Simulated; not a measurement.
# FeO3La, LDA with spin-orbit coupling: a self-consistent calculation at fixed positions

Program: an electronic-structure code (development build), plane waves with its own PAW datasets. The cell matches entry 1542144 of the Crystallography Open Database, at 1.046 times its volume per atom.

## Input

Lengths are in Å, energies in eV and positions fractional. Keys for the starting density, mixing and convergence are left out.

```yaml
crystal:
  lattice:
    - [3.948666, 0.0, 0.0]
    - [0.0, 3.948666, 0.0]
    - [0.0, 0.0, 3.948666]
  atoms:
    - { symbol: Fe, position: [0.5, 0.5, 0.5], spin: 4, spin_axis: [0.0, 0.0, 1.0] }
    - { symbol: O, position: [0.5, 0.5, 0.0] }
    - { symbol: O, position: [0.0, 0.5, 0.5] }
    - { symbol: O, position: [0.5, 0.0, 0.5] }
    - { symbol: La, position: [0.0, 0.0, 0.0] }
kpoints:
  mp_grid: { grid: [5, 5, 5], shift: [0.0, 0.0, 0.0] }
magnetization:
  noncollinear: true
  spin_orbit: true
scf:
  occupations: { method: fermi_dirac }
hamiltonian:
  pseudopotentials: { kind: paw_fr }
  xc: lda
basis:
  ecutwfc: 420
```

## Result

- Free energy: -12171.5603 eV per cell, -2434.3121 eV per atom (its zero depends on the PAW datasets)
- Energy extrapolated to zero smearing: -12171.5231 eV per cell
- Valence electrons: 45
- k-points at the start of the run: 18
- Spin: spinor wavefunctions
- Total spin moment of the cell: about (0.0, 0.0, 3.2) μB

Electrons near each atom are the smooth valence density's integral over a sphere (radii in Å: Fe 1.40, O 0.95, La 1.40). The spheres may overlap, only waves up to 11 Å⁻¹ are summed, and the values aren't ionic charges. The spin moments are the program's own, under a smooth weight round each atom that overlaps its neighbours', so an atom can show some of a neighbour's spin and they needn't add up to the total.

| Atom | Electrons | Spin moment (x, y, z), μB |
|---|---|---|
| Fe 1 | 16.38 | 0.00, 0.00, 2.74 |
| O 2 | 5.63 | 0.00, 0.00, 0.33 |
| O 3 | 5.63 | 0.00, 0.00, 0.32 |
| O 4 | 5.63 | 0.00, 0.00, 0.32 |
| La 5 | 8.04 | 0.00, 0.00, 0.00 |

Long-wave Fourier components of the smooth valence density, as its integral over the cell times exp(-iG·r), in electrons:

| h k l | d, Å | Re | Im |
|---|---|---|---|
| 0 0 1 | 3.949 | -12.1 | 0.00 |
| 0 1 0 | 3.949 | -12.1 | 0.00 |
| 1 0 0 | 3.949 | -12.1 | 0.00 |
| 0 1 1 | 2.792 | 10.1 | 0.00 |
| 0 1 -1 | 2.792 | 10.1 | 0.00 |
| 1 0 1 | 2.792 | 10.1 | 0.00 |
| 1 0 -1 | 2.792 | 10.1 | 0.00 |
| 1 1 0 | 2.792 | 10.1 | 0.00 |
| 1 -1 0 | 2.792 | 10.1 | 0.00 |
| 1 1 1 | 2.280 | 3.42 | 0.00 |
| 1 1 -1 | 2.280 | 3.42 | 0.00 |
| 1 -1 1 | 2.280 | 3.42 | 0.00 |
| 1 -1 -1 | 2.280 | 3.42 | 0.00 |
| 0 0 2 | 1.974 | 18.4 | 0.00 |

This state isn't known to be the ground state.
